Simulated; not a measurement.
# Se7Re4, r2SCAN: a self-consistent calculation at fixed positions

Program: an electronic-structure code (development build), plane waves with its own PAW datasets. The cell is a crystal's, with a point defect. It was generated, and needn't be a real material.

## Input

Lengths are in Å, energies in eV and positions fractional. Keys for the starting density, mixing and convergence are left out.

```yaml
crystal:
  lattice:
    - [6.673087, -0.093486, -0.041827]
    - [-1.777108, 6.503173, 0.154974]
    - [-0.200088, -3.338797, 5.71571]
  atoms:
    - { symbol: Se, position: [0.289915, 0.51463, 0.881375] }
    - { symbol: Se, position: [0.223717, 0.490629, 0.363445] }
    - { symbol: Se, position: [0.774997, 0.507944, 0.638514] }
    - { symbol: Re, position: [0.496348, 0.304544, 0.308464] }
    - { symbol: Re, position: [0.508155, 0.692418, 0.692468] }
    - { symbol: Se, position: [0.227458, 0.981692, 0.36188] }
    - { symbol: Se, position: [0.775698, 0.009503, 0.633082] }
    - { symbol: Re, position: [0.495487, 0.753288, 0.306287] }
    - { symbol: Re, position: [0.499437, 0.249138, 0.691134] }
    - { symbol: Se, position: [0.706251, 0.986236, 0.122786] }
    - { symbol: Se, position: [0.288047, 0.005677, 0.874659] }
kpoints:
  mp_grid: { grid: [3, 3, 3], shift: [0.0, 0.0, 0.0] }
magnetization:
  spin_polarized: false
scf:
  occupations: { method: fermi_dirac }
  lower_state_search: "off"
hamiltonian:
  pseudopotentials: { kind: paw }
  xc: r2scan
basis:
  ecutwfc: 500
```

## Result

- Free energy: -81871.3856 eV per cell, -7442.8532 eV per atom (its zero depends on the PAW datasets)
- Energy extrapolated to zero smearing: -81871.3292 eV per cell
- Valence electrons: 172
- k-points at the start of the run: 14
- Spin: not polarised

Electrons near each atom are the smooth valence density's integral over a sphere (radii in Å: Se 1.40, Re 1.40). The spheres may overlap, only waves up to 11 Å⁻¹ are summed, and the values aren't ionic charges.

| Atom | Electrons |
|---|---|
| Se 1 | 15.31 |
| Se 2 | 15.44 |
| Se 3 | 15.51 |
| Re 4 | 13.73 |
| Re 5 | 13.97 |
| Se 6 | 15.16 |
| Se 7 | 15.17 |
| Re 8 | 13.80 |
| Re 9 | 13.83 |
| Se 10 | 15.09 |
| Se 11 | 15.05 |

Long-wave Fourier components of the smooth valence density, as its integral over the cell times exp(-iG·r), in electrons:

| h k l | d, Å | Re | Im |
|---|---|---|---|
| 1 0 0 | 6.305 | -53.4 | -14.2 |
| 0 0 1 | 5.787 | -24.3 | 9.56 |
| 0 1 0 | 5.664 | 5.82 | 2.58 |
| 0 1 -1 | 5.643 | 10.0 | 11.4 |
| 1 -1 0 | 5.128 | 4.22 | 13.4 |
| 1 0 -1 | 4.713 | 17.6 | -7.84 |
| 1 -1 1 | 4.553 | 6.89 | 12.6 |
| 1 1 -1 | 3.926 | -13.2 | 4.86 |
| 1 0 1 | 3.922 | -10.0 | -10.7 |
| 1 1 0 | 3.661 | 3.15 | 11.1 |
| 1 -1 -1 | 3.380 | -13.4 | 6.07 |
| 0 1 1 | 3.321 | 12.0 | -7.08 |
| 0 1 -2 | 3.308 | 5.49 | 11.1 |
| 1 -2 1 | 3.264 | -13.1 | -8.72 |

This state isn't known to be the ground state.
